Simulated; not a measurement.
# Gd2Pb2Au2, PBE: a self-consistent calculation at fixed positions

Program: an electronic-structure code (development build), plane waves with its own PAW datasets. The cell is strained, with displaced atoms. It was generated, and needn't be a real material.

## Input

Lengths are in Å, energies in eV and positions fractional. Keys for the starting density, mixing and convergence are left out.

```yaml
crystal:
  lattice:
    - [-3.35536, 6.766402, 3.413386]
    - [3.333094, 0.02354, 3.34404]
    - [3.333791, 3.360995, 0.022843]
  atoms:
    - { symbol: Gd, position: [0.248921, 0.757489, 0.505816], spin: 7.0 }
    - { symbol: Gd, position: [0.756505, 0.263152, 0.512292], spin: -7.0 }
    - { symbol: Pb, position: [0.029767, 0.996561, 0.991925], spin: 0.0 }
    - { symbol: Pb, position: [0.498169, 0.468082, 0.023406], spin: 0.0 }
    - { symbol: Au, position: [0.117372, 0.367015, 0.264028], spin: 0.0 }
    - { symbol: Au, position: [0.615695, 0.89467, 0.256869], spin: 0.0 }
kpoints:
  mp_grid: { grid: [3, 5, 5], shift: [0.5, 0.0, 0.5] }
magnetization:
  spin_polarized: true
scf:
  occupations: { method: fermi_dirac, width: 0.0445 }
hamiltonian:
  pseudopotentials: { kind: paw }
  xc: pbe
basis:
  ecutwfc: 420
```

## Result

- Free energy: -68779.2900 eV per cell, -11463.2150 eV per atom (its zero depends on the PAW datasets)
- Energy extrapolated to zero smearing: -68779.2888 eV per cell
- Valence electrons: 102
- k-points at the start of the run: 38
- Spin: collinear
- Total spin moment of the cell: about 0.0 μB

Electrons near each atom are the smooth valence density's integral over a sphere (radii in Å: Gd 1.40, Pb 1.40, Au 1.40). The spheres may overlap, only waves up to 11 Å⁻¹ are summed, and the values aren't ionic charges. The spin moments are the program's own, from other spheres that don't overlap.

| Atom | Electrons | Spin moment, μB |
|---|---|---|
| Gd 1 | 15.82 | 6.94 |
| Gd 2 | 15.76 | -6.94 |
| Pb 3 | 12.23 | 0.00 |
| Pb 4 | 12.21 | 0.00 |
| Au 5 | 18.11 | -0.01 |
| Au 6 | 18.04 | 0.01 |

Long-wave Fourier components of the smooth valence density, as its integral over the cell times exp(-iG·r), in electrons:

| h k l | d, Å | Re | Im |
|---|---|---|---|
| 1 0 0 | 7.801 | 0.41 | -2.63 |
| 1 0 1 | 4.034 | -1.68 | 0.67 |
| 0 1 1 | 4.030 | -0.46 | -1.12 |
| 0 1 0 | 4.019 | 1.45 | -3.48 |
| 2 0 0 | 3.901 | -3.88 | -30.5 |
| 1 1 1 | 3.884 | -4.68 | 31.2 |
| 0 0 1 | 3.849 | -8.15 | -27.5 |
| 1 -1 0 | 3.848 | -9.07 | 23.0 |
| 2 0 1 | 3.366 | 13.3 | -6.80 |
| 1 1 0 | 3.350 | 13.5 | -1.90 |
| 1 -1 -1 | 3.339 | 13.7 | -4.03 |
| 2 1 1 | 3.102 | -3.07 | -1.66 |
| 2 -1 0 | 3.071 | 0.74 | -3.00 |
| 1 0 -1 | 3.065 | -0.52 | -2.71 |

This state isn't known to be the ground state.
